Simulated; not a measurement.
# Be2Se4, a composed functional: a self-consistent calculation at fixed positions

Program: an electronic-structure code (development build), plane waves with its own PAW datasets. The cell is a known structure type with other elements put in, at an estimated volume. It was generated, and needn't be a real material.

## Input

Lengths are in Å, energies in eV and positions fractional. Keys for the starting density, mixing and convergence are left out.

```yaml
crystal:
  lattice:
    - [1.593579, 2.760156, 0.0]
    - [-1.593579, 2.760156, 0.0]
    - [0.0, 0.0, 12.564569]
  atoms:
    - { symbol: Be, position: [0.33333, 0.33334, 0.25] }
    - { symbol: Be, position: [0.66666, 0.66667, 0.75] }
    - { symbol: Se, position: [0.33333, 0.33334, 0.621] }
    - { symbol: Se, position: [0.66666, 0.66667, 0.121] }
    - { symbol: Se, position: [0.33333, 0.33334, 0.879] }
    - { symbol: Se, position: [0.66667, 0.66667, 0.379] }
kpoints:
  mp_grid: { grid: [4, 4, 1], shift: [0, 0, 0] }
magnetization:
  spin_polarized: false
scf:
  occupations: { method: fermi_dirac, width: 0.1104 }
hamiltonian:
  pseudopotentials: { kind: paw }
  xc: { preset: r2scan0, exx: 0.191 }
basis:
  ecutwfc: 500
```

## Result

The hybrid ran on the mesh above. Its free energy and density were then corrected to a 6×6×2 mesh, by adding the change that an r2SCAN run showed between the two meshes.

- Free energy: -22095.6181 eV per cell, -3682.6030 eV per atom (its zero depends on the PAW datasets)
- Valence electrons: 68
- k-points at the start of the run: 4
- Spin: not polarised

Electrons near each atom are the smooth valence density's integral over a sphere (radii in Å: Be 1.31, Se 1.40). The spheres may overlap, only waves up to 11 Å⁻¹ are summed, and the values aren't ionic charges.

| Atom | Electrons |
|---|---|
| Be 1 | 1.78 |
| Be 2 | 1.78 |
| Se 3 | 14.87 |
| Se 4 | 14.87 |
| Se 5 | 14.87 |
| Se 6 | 14.87 |

Long-wave Fourier components of the smooth valence density, as its integral over the cell times exp(-iG·r), in electrons:

| h k l | d, Å | Re | Im |
|---|---|---|---|
| 0 0 2 | 6.282 | 0.03 | 0.00 |
| 0 0 4 | 3.141 | -43.3 | 0.00 |
| 0 1 0 | 2.760 | -20.9 | 0.00 |
| 1 0 0 | 2.760 | -20.9 | 0.00 |
| 1 1 0 | 2.760 | -20.9 | 0.00 |
| 0 1 1 | 2.696 | 23.5 | 0.00 |
| 0 1 -1 | 2.696 | -23.5 | 0.00 |
| 1 0 1 | 2.696 | 23.5 | 0.00 |
| 1 0 -1 | 2.696 | -23.5 | 0.00 |
| 1 1 1 | 2.696 | -23.5 | 0.00 |
| 1 1 -1 | 2.696 | 23.5 | 0.00 |
| 0 1 2 | 2.527 | -0.68 | 0.00 |
| 0 1 -2 | 2.527 | -0.68 | 0.00 |
| 1 0 2 | 2.527 | -0.68 | 0.00 |

This state isn't known to be the ground state.
